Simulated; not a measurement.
# As4Mn4O14, a composed functional: a self-consistent calculation at fixed positions

Program: an electronic-structure code (development build), plane waves with its own PAW datasets. The cell is strained, with displaced atoms. It was generated, and needn't be a real material.

## Input

Lengths are in Å, energies in eV and positions fractional. Keys for the starting density, mixing and convergence are left out.

```yaml
crystal:
  lattice:
    - [3.360092, 4.305367, -0.104197]
    - [3.349481, -4.297193, 0.134329]
    - [2.061395, 0.257677, -9.449129]
  atoms:
    - { symbol: As, position: [0.772895, 0.779714, 0.200402] }
    - { symbol: As, position: [0.755476, 0.77182, 0.705969] }
    - { symbol: As, position: [0.229428, 0.232267, 0.291142] }
    - { symbol: As, position: [0.2333, 0.226696, 0.78733] }
    - { symbol: Mn, position: [0.691138, 0.300385, 0.998005] }
    - { symbol: Mn, position: [0.69037, 0.293515, 0.501089] }
    - { symbol: Mn, position: [0.294243, 0.690072, 0.009324] }
    - { symbol: Mn, position: [0.31354, 0.701026, 0.497292] }
    - { symbol: O, position: [0.606394, 0.602476, 0.360196] }
    - { symbol: O, position: [0.608872, 0.608353, 0.858059] }
    - { symbol: O, position: [0.412264, 0.394528, 0.143263] }
    - { symbol: O, position: [0.394494, 0.400354, 0.633277] }
    - { symbol: O, position: [0.9997, 0.008647, 0.241811] }
    - { symbol: O, position: [0.000608, 0.998426, 0.748164] }
    - { symbol: O, position: [0.614418, 0.921584, 0.10198] }
    - { symbol: O, position: [0.612446, 0.90576, 0.60946] }
    - { symbol: O, position: [0.062847, 0.40845, 0.386194] }
    - { symbol: O, position: [0.060159, 0.38113, 0.898708] }
    - { symbol: O, position: [0.411913, 0.089797, 0.393896] }
    - { symbol: O, position: [0.399176, 0.073432, 0.891057] }
    - { symbol: O, position: [0.934051, 0.606418, 0.117962] }
    - { symbol: O, position: [0.93569, 0.598207, 0.608239] }
kpoints:
  mp_grid: { grid: [4, 4, 2], shift: [0.0, 0.5, 0.5] }
magnetization:
  spin_polarized: false
scf:
  occupations: { method: gaussian, width: 0.2486 }
  lower_state_search: "off"
hamiltonian:
  pseudopotentials: { kind: paw }
  xc: { exchange: slater, correlation: pbe }
basis:
  ecutwfc: 420
```

## Result

- Free energy: -41849.0119 eV per cell, -1902.2278 eV per atom (its zero depends on the PAW datasets)
- Energy extrapolated to zero smearing: -41848.4069 eV per cell
- Valence electrons: 204
- k-points at the start of the run: 16
- Spin: not polarised

Electrons near each atom are the smooth valence density's integral over a sphere (radii in Å: As 1.40, Mn 1.40, O 0.95). The spheres may overlap, only waves up to 11 Å⁻¹ are summed, and the values aren't ionic charges.

| Atom | Electrons |
|---|---|
| As 1 | 17.22 |
| As 2 | 17.34 |
| As 3 | 16.67 |
| As 4 | 16.63 |
| Mn 5 | 14.32 |
| Mn 6 | 14.28 |
| Mn 7 | 14.23 |
| Mn 8 | 14.26 |
| O 9 | 5.66 |
| O 10 | 5.76 |
| O 11 | 5.76 |
| O 12 | 5.72 |
| O 13 | 5.94 |
| O 14 | 5.91 |
| O 15 | 5.72 |
| O 16 | 5.85 |
| O 17 | 5.67 |
| O 18 | 5.67 |
| O 19 | 5.61 |
| O 20 | 5.61 |
| O 21 | 5.80 |
| O 22 | 5.64 |

Long-wave Fourier components of the smooth valence density, as its integral over the cell times exp(-iG·r), in electrons:

| h k l | d, Å | Re | Im |
|---|---|---|---|
| 0 0 1 | 9.448 | 0.17 | -1.08 |
| 0 1 0 | 5.238 | -13.9 | -0.45 |
| 1 0 0 | 5.192 | -16.5 | 1.66 |
| 1 0 1 | 4.987 | 1.39 | -1.00 |
| 0 1 1 | 4.865 | 0.74 | 1.28 |
| 0 0 2 | 4.724 | 2.79 | -3.62 |
| 0 1 -1 | 4.342 | 0.56 | -1.17 |
| 1 -1 0 | 4.296 | 21.6 | 1.86 |
| 1 0 -1 | 4.211 | 3.11 | 1.78 |
| 1 -1 1 | 3.994 | 0.07 | 0.31 |
| 1 0 2 | 3.900 | 2.03 | -0.05 |
| 1 -1 -1 | 3.833 | 0.32 | -1.98 |
| 0 1 2 | 3.767 | 7.33 | 0.01 |
| 1 1 1 | 3.322 | 3.47 | -0.26 |

This state isn't known to be the ground state.
